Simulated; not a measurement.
# Mn2AlS2, a composed functional: a self-consistent calculation at fixed positions

Program: an electronic-structure code (development build), plane waves with its own PAW datasets. The cell is a known structure type with other elements put in, at an estimated volume. It was generated, and needn't be a real material.

## Input

Lengths are in Å, energies in eV and positions fractional. Keys for the starting density, mixing and convergence are left out.

```yaml
crystal:
  lattice:
    - [3.392, 0.0, 0.0]
    - [1.696, -6.415448, 0.0]
    - [0.0, 0.0, -3.363171]
  atoms:
    - { symbol: Mn, position: [0.14491, 0.71018, 0.0] }
    - { symbol: Mn, position: [0.85509, 0.28982, 0.0] }
    - { symbol: Al, position: [0.5, 0.0, 0.5] }
    - { symbol: S, position: [0.2937, 0.4126, 0.5] }
    - { symbol: S, position: [0.7063, 0.5874, 0.5] }
kpoints:
  mp_grid: { grid: [4, 2, 4], shift: [0, 0, 0] }
magnetization:
  spin_polarized: false
scf:
  occupations: { method: fermi_dirac }
hamiltonian:
  pseudopotentials: { kind: paw }
  xc: { preset: r2scan0, exx: 0.364 }
basis:
  ecutwfc: 500
```

## Result

The hybrid ran on the mesh above. Its free energy and density were then corrected to a 6×3×5 mesh, by adding the change that an r2SCAN run showed between the two meshes.

- Free energy: -10143.3923 eV per cell, -2028.6785 eV per atom (its zero depends on the PAW datasets)
- Valence electrons: 45
- k-points at the start of the run: 18
- Spin: not polarised

Electrons near each atom are the smooth valence density's integral over a sphere (radii in Å: Mn 1.40, Al 1.40, S 1.32). The spheres may overlap, only waves up to 11 Å⁻¹ are summed, and the values aren't ionic charges.

| Atom | Electrons |
|---|---|
| Mn 1 | 14.45 |
| Mn 2 | 14.45 |
| Al 3 | 1.77 |
| S 4 | 6.15 |
| S 5 | 6.15 |

Long-wave Fourier components of the smooth valence density, as its integral over the cell times exp(-iG·r), in electrons:

| h k l | d, Å | Re | Im |
|---|---|---|---|
| 0 1 0 | 6.415 | -13.1 | 0.00 |
| 0 0 1 | 3.363 | 15.4 | 0.00 |
| 1 0 0 | 3.279 | 11.3 | 0.00 |
| 1 1 0 | 3.279 | 11.3 | 0.00 |
| 0 2 0 | 3.208 | -16.0 | 0.00 |
| 0 1 1 | 2.979 | -1.16 | 0.00 |
| 0 1 -1 | 2.979 | -1.16 | 0.00 |
| 1 2 0 | 2.658 | -14.9 | 0.00 |
| 1 -1 0 | 2.658 | -14.9 | 0.00 |
| 1 0 1 | 2.348 | 11.4 | 0.00 |
| 1 0 -1 | 2.348 | 11.4 | 0.00 |
| 1 1 1 | 2.348 | 11.4 | 0.00 |
| 1 1 -1 | 2.348 | 11.4 | 0.00 |
| 0 2 1 | 2.321 | -16.5 | 0.00 |

This state isn't known to be the ground state.
